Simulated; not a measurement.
# Cu2K8Mn4, r2SCAN: a self-consistent calculation at fixed positions

Program: an electronic-structure code (development build), plane waves with its own PAW datasets. The cell is a known structure type with other elements put in, at an estimated volume. It was generated, and needn't be a real material.

## Input

Lengths are in Å, energies in eV and positions fractional. Keys for the starting density, mixing and convergence are left out.

```yaml
crystal:
  lattice:
    - [0.0, 5.74572966, 5.74572966]
    - [5.74572966, 0.0, 5.74572966]
    - [5.74572966, 5.74572966, 0.0]
  atoms:
    - { symbol: Cu, position: [0.0, 0.0, 0.0] }
    - { symbol: Cu, position: [0.25, 0.25, 0.25] }
    - { symbol: K, position: [0.382, 0.382, 0.382] }
    - { symbol: K, position: [0.396, 0.868, 0.868] }
    - { symbol: K, position: [0.382, 0.382, 0.854] }
    - { symbol: K, position: [0.868, 0.396, 0.868] }
    - { symbol: K, position: [0.854, 0.382, 0.382] }
    - { symbol: K, position: [0.868, 0.868, 0.868] }
    - { symbol: K, position: [0.382, 0.854, 0.382] }
    - { symbol: K, position: [0.868, 0.868, 0.396] }
    - { symbol: Mn, position: [0.625, 0.625, 0.625] }
    - { symbol: Mn, position: [0.125, 0.625, 0.625] }
    - { symbol: Mn, position: [0.625, 0.625, 0.125] }
    - { symbol: Mn, position: [0.625, 0.125, 0.625] }
kpoints:
  mp_grid: { grid: [3, 3, 3], shift: [0.0, 0.0, 0.0] }
magnetization:
  spin_polarized: false
scf:
  occupations: { method: fermi_dirac }
  lower_state_search: "off"
hamiltonian:
  pseudopotentials: { kind: paw }
  xc: r2scan
basis:
  ecutwfc: 500
```

## Result

- Free energy: -41183.5368 eV per cell, -2941.6812 eV per atom (its zero depends on the PAW datasets)
- Energy extrapolated to zero smearing: -41183.2304 eV per cell
- Valence electrons: 170
- k-points at the start of the run: 4
- Spin: not polarised

Electrons near each atom are the smooth valence density's integral over a sphere (radii in Å: Cu 1.40, K 1.40, Mn 1.40). The spheres may overlap, only waves up to 11 Å⁻¹ are summed, and the values aren't ionic charges.

| Atom | Electrons |
|---|---|
| Cu 1 | 18.38 |
| Cu 2 | 18.38 |
| K 3 | 8.02 |
| K 4 | 8.02 |
| K 5 | 8.02 |
| K 6 | 8.02 |
| K 7 | 8.02 |
| K 8 | 8.02 |
| K 9 | 8.02 |
| K 10 | 8.02 |
| Mn 11 | 14.19 |
| Mn 12 | 14.19 |
| Mn 13 | 14.19 |
| Mn 14 | 14.19 |

Long-wave Fourier components of the smooth valence density, as its integral over the cell times exp(-iG·r), in electrons:

| h k l | d, Å | Re | Im |
|---|---|---|---|
| 0 0 1 | 6.635 | -4.55 | 4.55 |
| 0 1 0 | 6.635 | -4.55 | 4.55 |
| 1 0 0 | 6.635 | -4.55 | 4.55 |
| 1 1 1 | 6.635 | -4.55 | -4.55 |
| 0 1 -1 | 4.063 | 33.2 | 0.00 |
| 1 0 -1 | 4.063 | 33.2 | 0.00 |
| 1 1 2 | 4.063 | 33.2 | 0.00 |
| 1 -1 0 | 4.063 | 33.2 | 0.00 |
| 1 2 1 | 4.063 | 33.2 | 0.00 |
| 2 1 1 | 4.063 | 33.2 | 0.00 |
| 0 1 2 | 3.465 | 30.9 | 30.9 |
| 0 2 1 | 3.465 | 30.9 | 30.9 |
| 1 0 2 | 3.465 | 30.9 | 30.9 |
| 1 1 -1 | 3.465 | 30.9 | -30.9 |

This state isn't known to be the ground state.
